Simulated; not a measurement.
# SmZnAs3, PBE: a self-consistent calculation at fixed positions

Program: an electronic-structure code (development build), plane waves with its own PAW datasets. The cell is a known structure type with other elements put in, at an estimated volume. It was generated, and needn't be a real material.

## Input

Lengths are in Å, energies in eV and positions fractional. Keys for the starting density, mixing and convergence are left out.

```yaml
crystal:
  lattice:
    - [4.649614, 0.0, 0.0]
    - [0.0, 4.649614, 0.0]
    - [0.0, 0.0, 4.649614]
  atoms:
    - { symbol: Sm, position: [0.0, 0.0, 0.0] }
    - { symbol: Zn, position: [0.5, 0.5, 0.5] }
    - { symbol: As, position: [0.0, 0.5, 0.5] }
    - { symbol: As, position: [0.5, 0.0, 0.5] }
    - { symbol: As, position: [0.5, 0.5, 0.0] }
kpoints:
  mp_grid: { grid: [4, 4, 4], shift: [0.0, 0.0, 0.0] }
magnetization:
  spin_polarized: false
scf:
  occupations: { method: cold, width: 0.0158 }
  lower_state_search: "off"
hamiltonian:
  pseudopotentials: { kind: paw }
  xc: pbe
basis:
  ecutwfc: 420
```

## Result

- Free energy: -26127.0661 eV per cell, -5225.4132 eV per atom (its zero depends on the PAW datasets)
- Energy extrapolated to zero smearing: -26127.0656 eV per cell
- Valence electrons: 73
- k-points at the start of the run: 10
- Spin: not polarised

Electrons near each atom are the smooth valence density's integral over a sphere (radii in Å: Sm 1.40, Zn 1.40, As 1.40). The spheres may overlap, only waves up to 11 Å⁻¹ are summed, and the values aren't ionic charges.

| Atom | Electrons |
|---|---|
| Sm 1 | 13.60 |
| Zn 2 | 12.16 |
| As 3 | 14.08 |
| As 4 | 14.08 |
| As 5 | 14.08 |

Long-wave Fourier components of the smooth valence density, as its integral over the cell times exp(-iG·r), in electrons:

| h k l | d, Å | Re | Im |
|---|---|---|---|
| 0 0 1 | 4.650 | -10.7 | 0.00 |
| 0 1 0 | 4.650 | -10.7 | 0.00 |
| 1 0 0 | 4.650 | -10.7 | 0.00 |
| 0 1 1 | 3.288 | 7.52 | 0.00 |
| 0 1 -1 | 3.288 | 7.52 | 0.00 |
| 1 0 1 | 3.288 | 7.52 | 0.00 |
| 1 0 -1 | 3.288 | 7.52 | 0.00 |
| 1 1 0 | 3.288 | 7.52 | 0.00 |
| 1 -1 0 | 3.288 | 7.52 | 0.00 |
| 1 1 1 | 2.684 | 27.7 | 0.00 |
| 1 1 -1 | 2.684 | 27.7 | 0.00 |
| 1 -1 1 | 2.684 | 27.7 | 0.00 |
| 1 -1 -1 | 2.684 | 27.7 | 0.00 |
| 0 0 2 | 2.325 | 38.3 | 0.00 |

A later search on this cell and these settings reached a state 12 meV per atom lower, so the state above isn't the ground state.
